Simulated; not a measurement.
# O2Cu2K2, a composed functional: a self-consistent calculation at fixed positions

Program: an electronic-structure code (development build), plane waves with its own PAW datasets. The cell is a known structure type with other elements put in, then strained and with its atoms displaced. It was generated, and needn't be a real material.

## Input

Lengths are in Å, energies in eV and positions fractional. Keys for the starting density, mixing and convergence are left out.

```yaml
crystal:
  lattice:
    - [5.586465, 0.08943, 0.09343]
    - [2.715627, -4.622443, 0.084113]
    - [-0.080554, 0.037157, -4.831475]
  atoms:
    - { symbol: O, position: [0.872701, 0.267241, 0.754786] }
    - { symbol: O, position: [0.128144, 0.745356, 0.253444] }
    - { symbol: Cu, position: [0.008028, 0.997157, 0.011566], spin: 1.0 }
    - { symbol: Cu, position: [0.976462, 0.017998, 0.487819], spin: 1.0 }
    - { symbol: K, position: [0.338741, 0.339074, 0.756269] }
    - { symbol: K, position: [0.685232, 0.637177, 0.257795] }
kpoints:
  mp_grid: { grid: [2, 2, 2], shift: [0, 0, 0] }
magnetization:
  spin_polarized: true
scf:
  occupations: { method: fermi_dirac }
hamiltonian:
  pseudopotentials: { kind: paw }
  xc:
    exchange: pbe
    correlation: pbe
    exx: { coeff: 0.223, omega: 0.146 }
basis:
  ecutwfc: 420
```

## Result

The hybrid ran on the mesh above. Its free energy and density were then corrected to a 4×4×4 mesh, by adding the change that a PBE run showed between the two meshes.

- Free energy: -17460.3878 eV per cell, -2910.0646 eV per atom (its zero depends on the PAW datasets)
- Valence electrons: 68
- k-points at the start of the run: 8
- Spin: collinear, with every site's spin moment under 0.01 μB

Electrons near each atom are the smooth valence density's integral over a sphere (radii in Å: O 0.95, Cu 1.40, K 1.40). The spheres may overlap, only waves up to 11 Å⁻¹ are summed, and the values aren't ionic charges.

| Atom | Electrons |
|---|---|
| O 1 | 5.77 |
| O 2 | 5.86 |
| Cu 3 | 19.90 |
| Cu 4 | 19.99 |
| K 5 | 7.81 |
| K 6 | 7.85 |

Long-wave Fourier components of the smooth valence density, as the integral over the cell of the density times exp(-iG·r), in electrons:

| h k l | d, Å | Re | Im |
|---|---|---|---|
| 1 0 0 | 4.861 | 35.2 | 2.14 |
| 0 0 1 | 4.829 | -0.01 | -2.52 |
| 1 1 0 | 4.722 | 35.2 | -0.28 |
| 0 1 0 | 4.665 | 24.6 | -2.19 |
| 1 0 -1 | 3.462 | -2.85 | -0.29 |
| 1 1 -1 | 3.440 | 2.89 | 1.82 |
| 1 0 1 | 3.391 | 3.15 | -6.28 |
| 0 1 -1 | 3.383 | -18.5 | 3.36 |
| 0 1 1 | 3.328 | 18.5 | -0.65 |
| 1 1 1 | 3.315 | -2.68 | -3.36 |
| 2 1 0 | 2.791 | 45.6 | 0.30 |
| 1 -1 0 | 2.756 | 30.0 | 1.05 |
| 1 2 0 | 2.679 | 29.8 | -0.09 |
| 2 1 -1 | 2.453 | -0.43 | -1.49 |

This state isn't known to be the ground state.
